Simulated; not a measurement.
# GeCl4SrLi2, a composed functional: a self-consistent calculation at fixed positions

Program: an electronic-structure code (development build), plane waves with its own PAW datasets. The cell is a known structure type with other elements put in, then strained and with its atoms displaced. It was generated, and needn't be a real material.

## Input

Lengths are in Å, energies in eV and positions fractional. Keys for the starting density, mixing and convergence are left out.

```yaml
crystal:
  lattice:
    - [-3.427915, 3.187505, 3.829843]
    - [3.560563, -3.53285, 4.233279]
    - [3.488343, 3.593278, -4.121322]
  atoms:
    - { symbol: Ge, position: [0.474442, 0.511776, 0.982715] }
    - { symbol: Cl, position: [0.159558, 0.546228, 0.998426] }
    - { symbol: Cl, position: [0.498872, 0.48383, 0.606465] }
    - { symbol: Cl, position: [0.537669, 0.150124, 0.96673] }
    - { symbol: Cl, position: [0.840094, 0.855391, 0.37508] }
    - { symbol: Sr, position: [0.982178, 0.004399, 0.959865] }
    - { symbol: Li, position: [0.740953, 0.268572, 0.491921] }
    - { symbol: Li, position: [0.253323, 0.763019, 0.499633] }
kpoints:
  mp_grid: { grid: [4, 4, 4], shift: [0.0, 0.0, 0.5] }
magnetization:
  spin_polarized: false
scf:
  occupations: { method: methfessel_paxton, width: 0.0635 }
  lower_state_search: "off"
hamiltonian:
  pseudopotentials: { kind: paw }
  xc: { exchange: { b88: 0.64, slater: 0.36 }, correlation: lda }
basis:
  ecutwfc: 420
```

## Result

- Free energy: -12579.6631 eV per cell, -1572.4579 eV per atom (its zero depends on the PAW datasets)
- Energy extrapolated to zero smearing: -12579.6627 eV per cell
- Valence electrons: 58
- k-points at the start of the run: 32
- Spin: not polarised

Electrons near each atom are the smooth valence density's integral over a sphere (radii in Å: Ge 1.40, Cl 1.28, Sr 1.40, Li 1.40). The spheres may overlap, only waves up to 11 Å⁻¹ are summed, and the values aren't ionic charges.

| Atom | Electrons |
|---|---|
| Ge 1 | 13.43 |
| Cl 2 | 6.47 |
| Cl 3 | 6.29 |
| Cl 4 | 6.28 |
| Cl 5 | 6.29 |
| Sr 6 | 7.99 |
| Li 7 | 2.54 |
| Li 8 | 2.49 |

Long-wave Fourier components of the smooth valence density, as its integral over the cell times exp(-iG·r), in electrons:

| h k l | d, Å | Re | Im |
|---|---|---|---|
| 0 1 -1 | 5.408 | -9.26 | -0.12 |
| 0 1 0 | 5.388 | -9.06 | 1.59 |
| 1 0 -1 | 5.212 | -8.01 | -1.61 |
| 1 0 0 | 4.968 | -9.98 | 0.19 |
| 0 0 1 | 4.927 | 16.6 | 3.67 |
| 1 -1 0 | 4.831 | 16.4 | 3.11 |
| 1 1 -1 | 4.019 | 5.29 | 0.82 |
| 1 -1 -1 | 3.523 | 5.81 | 2.24 |
| 1 -1 1 | 3.381 | 6.97 | 5.13 |
| 0 2 -1 | 3.227 | 14.9 | -16.7 |
| 1 1 -2 | 3.176 | 21.3 | 8.73 |
| 1 1 0 | 3.056 | 18.1 | 11.6 |
| 2 0 -1 | 2.969 | 14.8 | -8.90 |
| 1 -2 0 | 2.961 | -2.04 | -8.76 |

This state isn't known to be the ground state.
